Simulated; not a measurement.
# HoSb, PBEsol: a self-consistent calculation at fixed positions

Program: an electronic-structure code (development build), plane waves with its own PAW datasets. The cell is a known structure type with other elements put in, at an estimated volume. It was generated, and needn't be a real material.

## Input

Lengths are in Å, energies in eV and positions fractional. Keys for the starting density, mixing and convergence are left out.

```yaml
crystal:
  lattice:
    - [0.0, 3.04047, 3.04047]
    - [3.04047, 0.0, 3.04047]
    - [3.04047, 3.04047, 0.0]
  atoms:
    - { symbol: Ho, position: [0.0, 0.0, 0.0] }
    - { symbol: Sb, position: [0.5, 0.5, 0.5] }
kpoints:
  mp_grid: { grid: [5, 5, 5], shift: [0.0, 0.0, 0.0] }
magnetization:
  spin_polarized: false
scf:
  occupations: { method: fermi_dirac }
  lower_state_search: "off"
hamiltonian:
  pseudopotentials: { kind: paw }
  xc: pbesol
basis:
  ecutwfc: 420
```

## Result

- Free energy: -17615.9103 eV per cell, -8807.9552 eV per atom (its zero depends on the PAW datasets)
- Energy extrapolated to zero smearing: -17615.5729 eV per cell
- Valence electrons: 36
- k-points at the start of the run: 10
- Spin: not polarised

Electrons near each atom are the smooth valence density's integral over a sphere (radii in Å: Ho 1.40, Sb 1.40). The spheres may overlap, only waves up to 11 Å⁻¹ are summed, and the values aren't ionic charges.

| Atom | Electrons |
|---|---|
| Ho 1 | 18.96 |
| Sb 2 | 13.30 |

Long-wave Fourier components of the smooth valence density, as its integral over the cell times exp(-iG·r), in electrons:

| h k l | d, Å | Re | Im |
|---|---|---|---|
| 0 1 0 | 3.511 | 4.86 | 0.00 |
| 1 0 0 | 3.511 | 4.86 | 0.00 |
| 0 0 1 | 3.511 | 4.86 | 0.00 |
| 1 1 1 | 3.511 | 4.86 | 0.00 |
| 0 1 1 | 3.041 | 22.6 | 0.00 |
| 1 0 1 | 3.041 | 22.6 | 0.00 |
| 1 1 0 | 3.041 | 22.6 | 0.00 |
| 0 1 -1 | 2.150 | 16.6 | 0.00 |
| 1 0 -1 | 2.150 | 16.6 | 0.00 |
| 1 1 2 | 2.150 | 16.6 | 0.00 |
| 1 2 1 | 2.150 | 16.6 | 0.00 |
| 1 -1 0 | 2.150 | 16.6 | 0.00 |
| 2 1 1 | 2.150 | 16.6 | 0.00 |
| 0 2 1 | 1.833 | 3.24 | 0.00 |

This state isn't known to be the ground state.
